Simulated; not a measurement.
# Na2B2F8, r2SCAN: a self-consistent calculation at fixed positions

Program: an electronic-structure code (development build), plane waves with its own PAW datasets. The cell is strained, with displaced atoms. It was generated, and needn't be a real material.

## Input

Lengths are in Å, energies in eV and positions fractional. Keys for the starting density, mixing and convergence are left out.

```yaml
crystal:
  lattice:
    - [3.410396, 3.291136, 0.075572]
    - [3.408825, -3.289421, -0.005315]
    - [-0.069793, -0.08773, -6.901264]
  atoms:
    - { symbol: Na, position: [0.64769, 0.317305, 0.742449] }
    - { symbol: Na, position: [0.341674, 0.657205, 0.261151] }
    - { symbol: B, position: [0.146497, 0.841445, 0.734289] }
    - { symbol: B, position: [0.858023, 0.161752, 0.240701] }
    - { symbol: F, position: [0.319699, 0.706598, 0.914433] }
    - { symbol: F, position: [0.714731, 0.285582, 0.415053] }
    - { symbol: F, position: [0.732094, 0.294451, 0.078404] }
    - { symbol: F, position: [0.301113, 0.729502, 0.573787] }
    - { symbol: F, position: [0.183246, 0.127322, 0.750675] }
    - { symbol: F, position: [0.81667, 0.878099, 0.247028] }
    - { symbol: F, position: [0.112035, 0.216538, 0.257725] }
    - { symbol: F, position: [0.859279, 0.802814, 0.768534] }
kpoints:
  mp_grid: { grid: [4, 4, 3], shift: [0.5, 0.5, 0.0] }
magnetization:
  spin_polarized: false
scf:
  occupations: { method: fermi_dirac }
  lower_state_search: "off"
hamiltonian:
  pseudopotentials: { kind: paw }
  xc: r2scan
basis:
  ecutwfc: 500
```

## Result

- Free energy: -9781.9811 eV per cell, -815.1651 eV per atom (its zero depends on the PAW datasets)
- Energy extrapolated to zero smearing: -9781.9811 eV per cell
- Valence electrons: 80
- k-points at the start of the run: 24
- Spin: not polarised

Electrons near each atom are the smooth valence density's integral over a sphere (radii in Å: Na 1.40, B 1.15, F 0.96). The spheres may overlap, only waves up to 11 Å⁻¹ are summed, and the values aren't ionic charges.

| Atom | Electrons |
|---|---|
| Na 1 | 8.21 |
| Na 2 | 8.22 |
| B 3 | 5.32 |
| B 4 | 6.84 |
| F 5 | 6.77 |
| F 6 | 6.82 |
| F 7 | 6.88 |
| F 8 | 6.83 |
| F 9 | 6.88 |
| F 10 | 6.89 |
| F 11 | 6.99 |
| F 12 | 6.84 |

Long-wave Fourier components of the smooth valence density, as its integral over the cell times exp(-iG·r), in electrons:

| h k l | d, Å | Re | Im |
|---|---|---|---|
| 0 0 1 | 6.899 | -0.49 | -0.20 |
| 1 0 0 | 4.735 | 0.73 | 1.29 |
| 0 1 0 | 4.734 | 1.33 | -0.88 |
| 1 0 -1 | 3.964 | -3.64 | 4.22 |
| 0 1 1 | 3.910 | -4.87 | 2.26 |
| 0 1 -1 | 3.897 | 4.09 | -1.49 |
| 1 0 1 | 3.846 | 5.09 | -0.71 |
| 0 0 2 | 3.449 | -27.1 | 2.46 |
| 1 1 0 | 3.409 | 29.4 | -1.65 |
| 1 -1 0 | 3.289 | -6.29 | 3.60 |
| 1 1 -1 | 3.081 | -0.89 | 0.93 |
| 1 1 1 | 3.032 | -1.49 | -0.64 |
| 1 -1 -1 | 2.998 | -16.5 | -0.06 |
| 1 -1 1 | 2.941 | 19.2 | 1.64 |

This state isn't known to be the ground state.
